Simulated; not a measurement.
# Ca2Pt2O6, a composed functional: a self-consistent calculation at fixed positions

Program: an electronic-structure code (development build), plane waves with its own PAW datasets. The cell is a slab in vacuum. It was generated, and needn't be a real material.

## Input

Lengths are in Å, energies in eV and positions fractional. Keys for the starting density, mixing and convergence are left out.

```yaml
crystal:
  lattice:
    - [3.189718, 0.0, 0.0]
    - [1.519671, 8.964635, 0.0]
    - [0.0, 0.0, 12.572071]
  atoms:
    - { symbol: Ca, position: [0.122669, 0.618888, 0.113677] }
    - { symbol: Ca, position: [0.389841, 0.993344, 0.278198] }
    - { symbol: Pt, position: [0.956375, 0.967835, 0.016216] }
    - { symbol: Pt, position: [0.816432, 0.304539, 0.193701] }
    - { symbol: O, position: [0.689416, 0.515407, 0.23354] }
    - { symbol: O, position: [0.887345, 0.094292, 0.168945] }
    - { symbol: O, position: [0.48927, 0.870641, 0.102434] }
    - { symbol: O, position: [0.261134, 0.372426, 0.094144] }
    - { symbol: O, position: [0.075732, 0.759984, 0.308713] }
    - { symbol: O, position: [0.299408, 0.23895, 0.302134] }
kpoints:
  mp_grid: { grid: [6, 2, 1], shift: [0.0, 0.0, 0.0] }
magnetization:
  spin_polarized: false
scf:
  occupations: { method: fermi_dirac }
  lower_state_search: "off"
hamiltonian:
  pseudopotentials: { kind: paw }
  xc:
    exchange: { pbe: { weight: 1.0, kappa: 0.457, mu: 0.1144 } }
    correlation: pbe
basis:
  ecutwfc: 420
```

## Result

- Free energy: -31604.0602 eV per cell, -3160.4060 eV per atom (its zero depends on the PAW datasets)
- Energy extrapolated to zero smearing: -31603.8782 eV per cell
- Valence electrons: 92
- k-points at the start of the run: 8
- Spin: not polarised

Electrons near each atom are the smooth valence density's integral over a sphere (radii in Å: Ca 1.40, Pt 1.40, O 0.95). The spheres may overlap, only waves up to 11 Å⁻¹ are summed, and the values aren't ionic charges.

| Atom | Electrons |
|---|---|
| Ca 1 | 8.54 |
| Ca 2 | 8.65 |
| Pt 3 | 16.69 |
| Pt 4 | 17.24 |
| O 5 | 5.50 |
| O 6 | 5.64 |
| O 7 | 5.48 |
| O 8 | 5.54 |
| O 9 | 5.26 |
| O 10 | 5.50 |

Long-wave Fourier components of the smooth valence density, as its integral over the cell times exp(-iG·r), in electrons:

| h k l | d, Å | Re | Im |
|---|---|---|---|
| 0 0 1 | 12.572 | 37.8 | -62.8 |
| 0 1 0 | 8.965 | 12.9 | -8.52 |
| 0 1 1 | 7.299 | -2.51 | 0.28 |
| 0 1 -1 | 7.299 | 21.0 | 0.46 |
| 0 0 2 | 6.286 | -16.7 | -28.1 |
| 0 1 2 | 5.147 | 5.92 | 20.7 |
| 0 1 -2 | 5.147 | 17.9 | 8.64 |
| 0 2 0 | 4.482 | 6.02 | 12.4 |
| 0 2 1 | 4.222 | 17.8 | 13.4 |
| 0 2 -1 | 4.222 | 7.52 | 4.66 |
| 0 0 3 | 4.191 | 0.31 | 3.07 |
| 0 1 3 | 3.796 | 29.3 | 13.1 |
| 0 1 -3 | 3.796 | 9.02 | 12.7 |
| 0 2 2 | 3.650 | 18.5 | 1.40 |

This state isn't known to be the ground state.
